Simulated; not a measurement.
# In15, PBE: a self-consistent calculation at fixed positions

Program: an electronic-structure code (development build), plane waves with its own PAW datasets. The cell is a slab in vacuum. It was generated, and needn't be a real material.

## Input

Lengths are in Å, energies in eV and positions fractional. Keys for the starting density, mixing and convergence are left out.

```yaml
crystal:
  lattice:
    - [3.220363, 0.0, 0.0]
    - [0.081681, 3.277448, 0.0]
    - [0.0, 0.0, 44.407249]
  atoms:
    - { symbol: In, position: [0.237596, 0.268241, 0.027522] }
    - { symbol: In, position: [0.782373, 0.592065, 0.083416] }
    - { symbol: In, position: [0.266428, 0.156425, 0.134699] }
    - { symbol: In, position: [0.702404, 0.560787, 0.200833] }
    - { symbol: In, position: [0.230088, 0.023364, 0.251351] }
    - { symbol: In, position: [0.765691, 0.49401, 0.304296] }
    - { symbol: In, position: [0.143528, 0.940159, 0.361436] }
    - { symbol: In, position: [0.695333, 0.307274, 0.415428] }
    - { symbol: In, position: [0.171883, 0.806505, 0.470587] }
    - { symbol: In, position: [0.644194, 0.263209, 0.527436] }
    - { symbol: In, position: [0.220519, 0.67646, 0.585521] }
    - { symbol: In, position: [0.691243, 0.056565, 0.639708] }
    - { symbol: In, position: [0.152047, 0.544077, 0.694016] }
    - { symbol: In, position: [0.637233, 0.067934, 0.749468] }
    - { symbol: In, position: [0.145032, 0.498495, 0.805256] }
kpoints:
  mp_grid: { grid: [6, 6, 1], shift: [0.5, 0.5, 0.0] }
magnetization:
  spin_polarized: false
scf:
  occupations: { method: fermi_dirac }
  lower_state_search: "off"
hamiltonian:
  pseudopotentials: { kind: paw }
  xc: pbe
basis:
  ecutwfc: 420
```

## Result

- Free energy: -83966.6790 eV per cell, -5597.7786 eV per atom (its zero depends on the PAW datasets)
- Energy extrapolated to zero smearing: -83966.5448 eV per cell
- Valence electrons: 195
- k-points at the start of the run: 18
- Spin: not polarised

Electrons near each atom are the smooth valence density's integral over a sphere (radii in Å: In 1.40). The spheres may overlap, only waves up to 11 Å⁻¹ are summed, and the values aren't ionic charges.

| Atom | Electrons |
|---|---|
| In 1 | 11.35 |
| In 2 | 11.43 |
| In 3 | 11.38 |
| In 4 | 11.39 |
| In 5 | 11.44 |
| In 6 | 11.40 |
| In 7 | 11.40 |
| In 8 | 11.41 |
| In 9 | 11.38 |
| In 10 | 11.37 |
| In 11 | 11.39 |
| In 12 | 11.41 |
| In 13 | 11.39 |
| In 14 | 11.39 |
| In 15 | 11.34 |

Long-wave Fourier components of the smooth valence density, as its integral over the cell times exp(-iG·r), in electrons:

| h k l | d, Å | Re | Im |
|---|---|---|---|
| 0 0 1 | 44.407 | -32.5 | -18.7 |
| 0 0 2 | 22.204 | -17.0 | -27.3 |
| 0 0 3 | 14.802 | 2.80 | -25.2 |
| 0 0 4 | 11.102 | 9.11 | -15.3 |
| 0 0 5 | 8.881 | 5.67 | -8.32 |
| 0 0 6 | 7.401 | -4.83 | 1.14 |
| 0 0 7 | 6.344 | -6.90 | 1.72 |
| 0 0 8 | 5.551 | -0.66 | -4.83 |
| 0 0 9 | 4.934 | 3.89 | -10.6 |
| 0 0 10 | 4.441 | 8.04 | -11.5 |
| 0 0 11 | 4.037 | 2.02 | -7.40 |
| 0 0 12 | 3.701 | -6.34 | -1.18 |
| 0 0 13 | 3.416 | -5.43 | 4.20 |
| 0 1 0 | 3.277 | -8.48 | -10.7 |

This state isn't known to be the ground state.
